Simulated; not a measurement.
# CH4, a composed functional: a self-consistent calculation at fixed positions

Program: an electronic-structure code (development build), plane waves with its own PAW datasets. The system is an isolated atom, molecule or cluster in a periodic box.

## Input

Lengths are in Å, energies in eV and positions fractional. Keys for the starting density, mixing and convergence are left out.

```yaml
crystal:
  lattice:
    - [10.315909, 0.0, 0.0]
    - [0.0, 10.694776, 0.0]
    - [0.0, 0.0, 10.136885]
  atoms:
    - { symbol: C, position: [0.520827771, 0.501068708, 0.48947094], spin: 1.0 }
    - { symbol: H, position: [0.425133748, 0.509903712, 0.516856977] }
    - { symbol: H, position: [0.522144062, 0.418310638, 0.427024586] }
    - { symbol: H, position: [0.555496427, 0.581689362, 0.444339127] }
    - { symbol: H, position: [0.574866252, 0.47702103, 0.572975414] }
kpoints:
  mp_grid: { grid: [1, 1, 1], shift: [0, 0, 0] }
magnetization:
  spin_polarized: true
scf:
  occupations: { method: fermi_dirac }
hamiltonian:
  pseudopotentials: { kind: paw }
  xc: { exchange: pbesol, correlation: pbesol, exx: { coeff: 0.115 } }
basis:
  ecutwfc: 420
total_charge: -1
```

## Result

- Free energy: -312.5438 eV per cell, -62.5088 eV per atom (its zero depends on the PAW datasets)
- Valence electrons: 9
- k-points at the start of the run: 1
- Spin: collinear, with every site's spin moment under 0.01 μB

Electrons near each atom are the smooth valence density's integral over a sphere (radii in Å: C 1.06, H 0.66). The spheres may overlap, only waves up to 11 Å⁻¹ are summed, and the values aren't ionic charges.

| Atom | Electrons |
|---|---|
| C 1 | 4.78 |
| H 2 | 0.95 |
| H 3 | 0.87 |
| H 4 | 0.93 |
| H 5 | 0.93 |

Long-wave Fourier components of the smooth valence density, as its integral over the cell times exp(-iG·r), in electrons:

| h k l | d, Å | Re | Im |
|---|---|---|---|
| 0 1 0 | 10.695 | -7.42 | -0.05 |
| 1 0 0 | 10.316 | -7.35 | 0.96 |
| 0 0 1 | 10.137 | -7.38 | -0.48 |
| 1 1 0 | 7.425 | 6.85 | -0.81 |
| 1 -1 0 | 7.425 | 6.86 | -0.93 |
| 0 1 1 | 7.357 | 6.89 | 0.40 |
| 0 1 -1 | 7.357 | 6.89 | -0.36 |
| 1 0 1 | 7.230 | 6.88 | -0.36 |
| 1 0 -1 | 7.230 | 6.76 | -1.34 |
| 1 1 1 | 5.990 | -6.39 | 0.39 |
| 1 1 -1 | 5.990 | -6.33 | 1.09 |
| 1 -1 1 | 5.990 | -6.42 | 0.36 |
| 1 -1 -1 | 5.990 | -6.33 | 1.24 |
| 0 2 0 | 5.347 | 6.04 | 0.08 |

This state isn't known to be the ground state.
